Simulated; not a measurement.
# Zn2CaLa2, PBEsol: a self-consistent calculation at fixed positions

Program: an electronic-structure code (development build), plane waves with its own PAW datasets. The cell is a known structure type with other elements put in, at an estimated volume. It was generated, and needn't be a real material.

## Input

Lengths are in Å, energies in eV and positions fractional. Keys for the starting density, mixing and convergence are left out.

```yaml
crystal:
  lattice:
    - [4.564487, 0.0, 0.0]
    - [-2.282244, 3.952963, 0.0]
    - [0.0, 0.0, 7.671545]
  atoms:
    - { symbol: Zn, position: [0.3333, 0.6667, 0.6307] }
    - { symbol: Zn, position: [0.6667, 0.3333, 0.3693] }
    - { symbol: Ca, position: [0.0, 0.0, 0.0] }
    - { symbol: La, position: [0.3333, 0.6667, 0.2571] }
    - { symbol: La, position: [0.6667, 0.3333, 0.7429] }
kpoints:
  mp_grid: { grid: [5, 5, 3], shift: [0.0, 0.0, 0.5] }
magnetization:
  spin_polarized: false
scf:
  occupations: { method: fermi_dirac }
  lower_state_search: "off"
hamiltonian:
  pseudopotentials: { kind: paw }
  xc: pbesol
basis:
  ecutwfc: 420
```

## Result

- Free energy: -20675.9110 eV per cell, -4135.1822 eV per atom (its zero depends on the PAW datasets)
- Energy extrapolated to zero smearing: -20675.8236 eV per cell
- Valence electrons: 56
- k-points at the start of the run: 24
- Spin: not polarised

Electrons near each atom are the smooth valence density's integral over a sphere (radii in Å: Zn 1.40, Ca 1.40, La 1.40). The spheres may overlap, only waves up to 11 Å⁻¹ are summed, and the values aren't ionic charges.

| Atom | Electrons |
|---|---|
| Zn 1 | 11.35 |
| Zn 2 | 11.35 |
| Ca 3 | 8.57 |
| La 4 | 8.36 |
| La 5 | 8.36 |

Long-wave Fourier components of the smooth valence density, as its integral over the cell times exp(-iG·r), in electrons:

| h k l | d, Å | Re | Im |
|---|---|---|---|
| 0 0 1 | 7.671 | -7.36 | 0.00 |
| 0 1 0 | 3.953 | -8.65 | 0.00 |
| 1 0 0 | 3.953 | -8.65 | 0.00 |
| 1 -1 0 | 3.953 | -8.66 | 0.00 |
| 0 0 2 | 3.836 | -5.94 | 0.00 |
| 0 1 1 | 3.514 | 9.72 | 0.00 |
| 0 1 -1 | 3.514 | 15.6 | 0.00 |
| 1 0 1 | 3.514 | 15.6 | 0.00 |
| 1 0 -1 | 3.514 | 9.72 | 0.00 |
| 1 -1 1 | 3.514 | 9.73 | 0.00 |
| 1 -1 -1 | 3.514 | 15.6 | 0.00 |
| 0 1 2 | 2.753 | 22.3 | 0.00 |
| 0 1 -2 | 2.753 | -4.07 | 0.00 |
| 1 0 2 | 2.753 | -4.07 | 0.00 |

This state isn't known to be the ground state.
